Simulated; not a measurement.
# CeSn2Ni2LiS2, PBE: a self-consistent calculation at fixed positions

Program: an electronic-structure code (development build), plane waves with its own PAW datasets. The cell is a stack of two films. It was generated, and needn't be a real material.

## Input

Lengths are in Å, energies in eV and positions fractional. Keys for the starting density, mixing and convergence are left out.

```yaml
crystal:
  lattice:
    - [4.487905, -0.119189, -0.100258]
    - [0.119189, -4.350547, -0.178015]
    - [-0.2098, 0.372514, 9.27401]
  atoms:
    - { symbol: Ce, position: [0.330906, 0.129077, 0.485979] }
    - { symbol: Sn, position: [0.344222, 0.246682, 0.094308] }
    - { symbol: Sn, position: [0.887467, 0.632179, 0.36331] }
    - { symbol: Ni, position: [0.379983, 0.723804, 0.218655] }
    - { symbol: Ni, position: [0.825565, 0.188032, 0.235579] }
    - { symbol: Li, position: [0.991386, 0.787069, 0.694609] }
    - { symbol: S, position: [0.496984, 0.779342, 0.867279] }
    - { symbol: S, position: [0.038372, 0.369617, 0.860896] }
kpoints:
  mp_grid: { grid: [4, 4, 2], shift: [0.5, 0.0, 0.5] }
magnetization:
  spin_polarized: false
scf:
  occupations: { method: gaussian, width: 0.0816 }
  lower_state_search: "off"
hamiltonian:
  pseudopotentials: { kind: paw }
  xc: pbe
basis:
  ecutwfc: 420
```

## Result

- Free energy: -32311.8325 eV per cell, -4038.9791 eV per atom (its zero depends on the PAW datasets)
- Energy extrapolated to zero smearing: -32311.7993 eV per cell
- Valence electrons: 91
- k-points at the start of the run: 16
- Spin: not polarised

Electrons near each atom are the smooth valence density's integral over a sphere (radii in Å: Ce 1.40, Sn 1.40, Ni 1.38, Li 1.40, S 1.32). The spheres may overlap, only waves up to 11 Å⁻¹ are summed, and the values aren't ionic charges.

| Atom | Electrons |
|---|---|
| Ce 1 | 9.30 |
| Sn 2 | 12.36 |
| Sn 3 | 12.57 |
| Ni 4 | 17.69 |
| Ni 5 | 17.77 |
| Li 6 | 2.63 |
| S 7 | 4.99 |
| S 8 | 5.08 |

Long-wave Fourier components of the smooth valence density, as its integral over the cell times exp(-iG·r), in electrons:

| h k l | d, Å | Re | Im |
|---|---|---|---|
| 0 0 1 | 9.245 | 3.04 | -41.6 |
| 0 0 2 | 4.622 | -23.3 | 0.45 |
| 1 0 0 | 4.480 | -3.48 | -6.03 |
| 0 1 0 | 4.336 | -0.04 | -3.67 |
| 1 0 -1 | 4.099 | -12.7 | -10.4 |
| 0 1 -1 | 4.051 | 0.99 | -6.96 |
| 1 0 1 | 3.967 | -5.21 | -3.10 |
| 0 1 1 | 3.811 | -3.39 | -6.26 |
| 0 1 -2 | 3.295 | 11.7 | -2.09 |
| 1 0 -2 | 3.286 | 8.46 | -23.5 |
| 1 1 0 | 3.199 | 2.01 | -7.84 |
| 1 0 2 | 3.152 | -15.3 | 0.86 |
| 1 1 -1 | 3.109 | 10.6 | 14.8 |
| 0 0 3 | 3.082 | -13.6 | 12.7 |

This state isn't known to be the ground state.
